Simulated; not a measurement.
# Te4K4Na4, a composed functional: a self-consistent calculation at fixed positions

Program: an electronic-structure code (development build), plane waves with its own PAW datasets. The cell is a known structure type with other elements put in, at an estimated volume, with no exact symmetry. It was generated, and needn't be a real material.

## Input

Lengths are in Å, energies in eV and positions fractional. Keys for the starting density, mixing and convergence are left out.

```yaml
crystal:
  lattice:
    - [8.62989565, 0.02703077, 0.05969199]
    - [0.01628654, 5.17287121, -0.05070739]
    - [0.06490303, -0.09150833, 9.22775966]
  atoms:
    - { symbol: Te, position: [0.296156, 0.268861, 0.918805] }
    - { symbol: Te, position: [0.222866, 0.748613, 0.388259] }
    - { symbol: Te, position: [0.777025, 0.258509, 0.596688] }
    - { symbol: Te, position: [0.720693, 0.67959, 0.084399] }
    - { symbol: K, position: [0.023713, 0.226388, 0.18143] }
    - { symbol: K, position: [0.503049, 0.763246, 0.7146] }
    - { symbol: K, position: [0.498748, 0.256767, 0.31496] }
    - { symbol: K, position: [0.972068, 0.791745, 0.794737] }
    - { symbol: Na, position: [0.152665, 0.214701, 0.558851] }
    - { symbol: Na, position: [0.343151, 0.753102, 0.06233] }
    - { symbol: Na, position: [0.650398, 0.247372, 0.925906] }
    - { symbol: Na, position: [0.847684, 0.723183, 0.415904] }
kpoints:
  mp_grid: { grid: [2, 4, 2], shift: [0.0, 0.0, 0.5] }
magnetization:
  spin_polarized: false
scf:
  occupations: { method: fermi_dirac, width: 0.0437 }
  lower_state_search: "off"
hamiltonian:
  pseudopotentials: { kind: paw }
  xc: { exchange: r2scan, correlation: pbe }
basis:
  ecutwfc: 500
```

## Result

- Free energy: -40116.9934 eV per cell, -3343.0828 eV per atom (its zero depends on the PAW datasets)
- Energy extrapolated to zero smearing: -40116.9934 eV per cell
- Valence electrons: 136
- k-points at the start of the run: 8
- Spin: not polarised

Electrons near each atom are the smooth valence density's integral over a sphere (radii in Å: Te 1.40, K 1.40, Na 1.40). The spheres may overlap, only waves up to 11 Å⁻¹ are summed, and the values aren't ionic charges.

| Atom | Electrons |
|---|---|
| Te 1 | 14.20 |
| Te 2 | 14.18 |
| Te 3 | 14.18 |
| Te 4 | 14.19 |
| K 5 | 7.83 |
| K 6 | 7.83 |
| K 7 | 7.83 |
| K 8 | 7.83 |
| Na 9 | 8.23 |
| Na 10 | 8.30 |
| Na 11 | 8.33 |
| Na 12 | 8.23 |

Long-wave Fourier components of the smooth valence density, as the integral over the cell of the density times exp(-iG·r), in electrons:

| h k l | d, Å | Re | Im |
|---|---|---|---|
| 0 0 1 | 9.226 | 3.16 | -1.17 |
| 1 0 0 | 8.629 | -2.10 | 0.49 |
| 1 0 1 | 6.347 | -22.2 | -2.69 |
| 1 0 -1 | 6.258 | -11.0 | 1.37 |
| 0 1 0 | 5.172 | -4.32 | -1.29 |
| 0 0 2 | 4.613 | 18.1 | 3.08 |
| 0 1 -1 | 4.550 | -20.0 | -4.00 |
| 0 1 1 | 4.474 | 10.6 | 4.93 |
| 1 1 0 | 4.449 | 3.36 | -5.01 |
| 1 -1 0 | 4.424 | 4.03 | -8.29 |
| 2 0 0 | 4.315 | -30.0 | 2.29 |
| 1 0 2 | 4.092 | 21.6 | -4.74 |
| 1 0 -2 | 4.045 | -24.0 | 3.13 |
| 1 -1 1 | 4.027 | 14.3 | 0.15 |

This state isn't known to be the ground state.
